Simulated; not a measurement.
# Gd2C5As, r2SCAN: a self-consistent calculation at fixed positions

Program: an electronic-structure code (development build), plane waves with its own PAW datasets. The cell is a crystal's, with a point defect. It was generated, and needn't be a real material.

## Input

Lengths are in Å, energies in eV and positions fractional. Keys for the starting density, mixing and convergence are left out.

```yaml
crystal:
  lattice:
    - [0.001143, 3.280093, -0.013418]
    - [5.859042, -1.638026, 0.003591]
    - [2.233147, 0.021925, -5.205459]
  atoms:
    - { symbol: Gd, position: [0.373016, 0.799933, 0.809363] }
    - { symbol: Gd, position: [0.633829, 0.204778, 0.198136] }
    - { symbol: C, position: [0.190296, 0.321175, 0.681243] }
    - { symbol: C, position: [0.899494, 0.676622, 0.322233] }
    - { symbol: C, position: [0.227283, 0.504808, 0.294843] }
    - { symbol: C, position: [0.783856, 0.500765, 0.716328] }
    - { symbol: C, position: [0.034205, 0.018286, 0.019737] }
    - { symbol: As, position: [0.326423, 0.692208, 0.417615] }
kpoints:
  mp_grid: { grid: [6, 4, 4], shift: [0.0, 0.0, 0.0] }
magnetization:
  spin_polarized: false
scf:
  occupations: { method: gaussian, width: 0.2077 }
  lower_state_search: standard
hamiltonian:
  pseudopotentials: { kind: paw }
  xc: r2scan
total_charge: -2
basis:
  ecutwfc: 500
```

## Result

- Free energy: -24750.1418 eV per cell, -3093.7677 eV per atom (its zero depends on the PAW datasets)
- Energy extrapolated to zero smearing: -24750.0870 eV per cell
- Valence electrons: 73
- k-points at the start of the run: 52
- Spin: not polarised

Electrons near each atom are the smooth valence density's integral over a sphere (radii in Å: Gd 1.40, C 1.06, As 1.40). The spheres may overlap, only waves up to 11 Å⁻¹ are summed, and the values aren't ionic charges.

| Atom | Electrons |
|---|---|
| Gd 1 | 16.34 |
| Gd 2 | 16.32 |
| C 3 | 3.55 |
| C 4 | 4.75 |
| C 5 | 4.67 |
| C 6 | 3.73 |
| C 7 | 3.72 |
| As 8 | 17.13 |

Long-wave Fourier components of the smooth valence density, as its integral over the cell times exp(-iG·r), in electrons:

| h k l | d, Å | Re | Im |
|---|---|---|---|
| 0 1 0 | 5.384 | -2.15 | 11.8 |
| 0 0 1 | 5.204 | -2.16 | -7.03 |
| 0 1 1 | 4.809 | -1.63 | -8.07 |
| 0 1 -1 | 3.169 | 21.3 | -10.3 |
| 1 -1 0 | 3.140 | -23.0 | 7.05 |
| 1 0 0 | 3.135 | -13.5 | -10.2 |
| 0 2 1 | 2.904 | -14.3 | 9.29 |
| 1 0 1 | 2.844 | 8.21 | 8.26 |
| 1 -1 -1 | 2.826 | 4.76 | -10.2 |
| 0 1 2 | 2.819 | -22.1 | 1.53 |
| 0 2 0 | 2.692 | -19.1 | -6.47 |
| 0 0 2 | 2.602 | -13.6 | 8.46 |
| 1 -1 1 | 2.569 | -2.29 | -2.09 |
| 1 0 -1 | 2.551 | -7.14 | 5.76 |

This state isn't known to be the ground state.
